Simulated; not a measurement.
# SH2, r2SCAN: a self-consistent calculation at fixed positions

Program: an electronic-structure code (development build), plane waves with its own PAW datasets. The system is an isolated atom, molecule or cluster in a periodic box.

## Input

Lengths are in Å, energies in eV and positions fractional. Keys for the starting density, mixing and convergence are left out.

```yaml
crystal:
  lattice:
    - [13.573867, 0.0, 0.0]
    - [0.0, 12.62021, 0.0]
    - [0.0, 0.0, 13.296066]
  atoms:
    - { symbol: S, position: [0.535359159, 0.492312357, 0.549876305] }
    - { symbol: H, position: [0.440911532, 0.52577063, 0.531021584] }
    - { symbol: H, position: [0.559088468, 0.47422937, 0.450123695] }
kpoints:
  mp_grid: { grid: [1, 1, 1], shift: [0.0, 0.0, 0.0] }
magnetization:
  spin_polarized: false
scf:
  occupations: { method: fermi_dirac }
  lower_state_search: "off"
hamiltonian:
  pseudopotentials: { kind: paw }
  xc: r2scan
basis:
  ecutwfc: 500
```

## Result

- Free energy: -937.9426 eV per cell, -312.6475 eV per atom (its zero depends on the PAW datasets)
- Energy extrapolated to zero smearing: -937.9426 eV per cell
- Valence electrons: 8
- k-points at the start of the run: 1
- Spin: not polarised

Electrons near each atom are the smooth valence density's integral over a sphere (radii in Å: S 1.32, H 0.66). The spheres may overlap, only waves up to 11 Å⁻¹ are summed, and the values aren't ionic charges.

| Atom | Electrons |
|---|---|
| S 1 | 5.56 |
| H 2 | 0.73 |
| H 3 | 0.72 |

Long-wave Fourier components of the smooth valence density, as its integral over the cell times exp(-iG·r), in electrons:

| h k l | d, Å | Re | Im |
|---|---|---|---|
| 1 0 0 | 13.574 | -7.45 | 1.32 |
| 0 0 1 | 13.296 | -7.35 | 1.74 |
| 0 1 0 | 12.620 | -7.58 | -0.28 |
| 1 0 1 | 9.498 | 6.60 | -2.81 |
| 1 0 -1 | 9.498 | 7.10 | 0.44 |
| 1 1 0 | 9.243 | 7.18 | -0.97 |
| 1 -1 0 | 9.243 | 6.95 | -1.52 |
| 0 1 1 | 9.153 | 7.01 | -1.39 |
| 0 1 -1 | 9.153 | 6.95 | 1.89 |
| 1 1 1 | 7.589 | -6.41 | 2.42 |
| 1 1 -1 | 7.589 | -6.81 | -0.66 |
| 1 -1 1 | 7.589 | -6.12 | 2.89 |
| 1 -1 -1 | 7.589 | -6.66 | -0.16 |
| 2 0 0 | 6.787 | 5.99 | -2.26 |

This state isn't known to be the ground state.
